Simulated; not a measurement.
# I2Br4Te2Pd, a composed functional: a self-consistent calculation at fixed positions

Program: an electronic-structure code (development build), plane waves with its own PAW datasets. The cell is a known structure type with other elements put in, at an estimated volume. It was generated, and needn't be a real material.

## Input

Lengths are in Å, energies in eV and positions fractional. Keys for the starting density, mixing and convergence are left out.

```yaml
crystal:
  lattice:
    - [-4.0941, 4.0941, 4.518511]
    - [4.0941, -4.0941, 4.518511]
    - [4.0941, 4.0941, -4.518511]
  atoms:
    - { symbol: I, position: [0.34743, 0.34743, 0.0] }
    - { symbol: I, position: [0.65257, 0.65257, 0.0] }
    - { symbol: Br, position: [0.1997, 0.1997, 0.3994] }
    - { symbol: Br, position: [0.1997, 0.8003, 0.0] }
    - { symbol: Br, position: [0.8003, 0.8003, 0.6006] }
    - { symbol: Br, position: [0.8003, 0.1997, 0.0] }
    - { symbol: Te, position: [0.75, 0.25, 0.5] }
    - { symbol: Te, position: [0.25, 0.75, 0.5] }
    - { symbol: Pd, position: [0.0, 0.0, 0.0] }
kpoints:
  mp_grid: { grid: [3, 3, 3], shift: [0.5, 0.5, 0.5] }
magnetization:
  spin_polarized: false
scf:
  occupations: { method: cold, width: 0.2845 }
  lower_state_search: "off"
hamiltonian:
  pseudopotentials: { kind: paw }
  xc: { exchange: r2scan, correlation: pbe }
basis:
  ecutwfc: 500
```

## Result

- Free energy: -47195.5975 eV per cell, -5243.9553 eV per atom (its zero depends on the PAW datasets)
- Energy extrapolated to zero smearing: -47195.5348 eV per cell
- Valence electrons: 112
- k-points at the start of the run: 6
- Spin: not polarised

Electrons near each atom are the smooth valence density's integral over a sphere (radii in Å: I 1.40, Br 1.40, Te 1.40, Pd 1.40). The spheres may overlap, only waves up to 11 Å⁻¹ are summed, and the values aren't ionic charges.

| Atom | Electrons |
|---|---|
| I 1 | 14.98 |
| I 2 | 14.98 |
| Br 3 | 6.12 |
| Br 4 | 6.12 |
| Br 5 | 6.12 |
| Br 6 | 6.12 |
| Te 7 | 13.70 |
| Te 8 | 13.70 |
| Pd 9 | 17.68 |

Long-wave Fourier components of the smooth valence density, as its integral over the cell times exp(-iG·r), in electrons:

| h k l | d, Å | Re | Im |
|---|---|---|---|
| 0 1 0 | 6.068 | 6.09 | 0.00 |
| 0 1 -1 | 6.068 | 6.09 | 0.00 |
| 1 0 0 | 6.068 | 6.09 | 0.00 |
| 1 0 -1 | 6.068 | 6.09 | 0.00 |
| 0 0 1 | 5.790 | 19.8 | 0.00 |
| 1 -1 0 | 5.790 | 19.8 | 0.00 |
| 1 -1 1 | 4.094 | 47.9 | 0.00 |
| 1 -1 -1 | 4.094 | 47.9 | 0.00 |
| 0 2 -1 | 3.562 | 27.7 | 0.00 |
| 1 1 0 | 3.562 | 27.7 | 0.00 |
| 1 1 -2 | 3.562 | 27.7 | 0.00 |
| 2 0 -1 | 3.562 | 27.7 | 0.00 |
| 0 1 1 | 3.394 | -3.62 | 0.00 |
| 0 1 -2 | 3.394 | -3.62 | 0.00 |

This state isn't known to be the ground state.
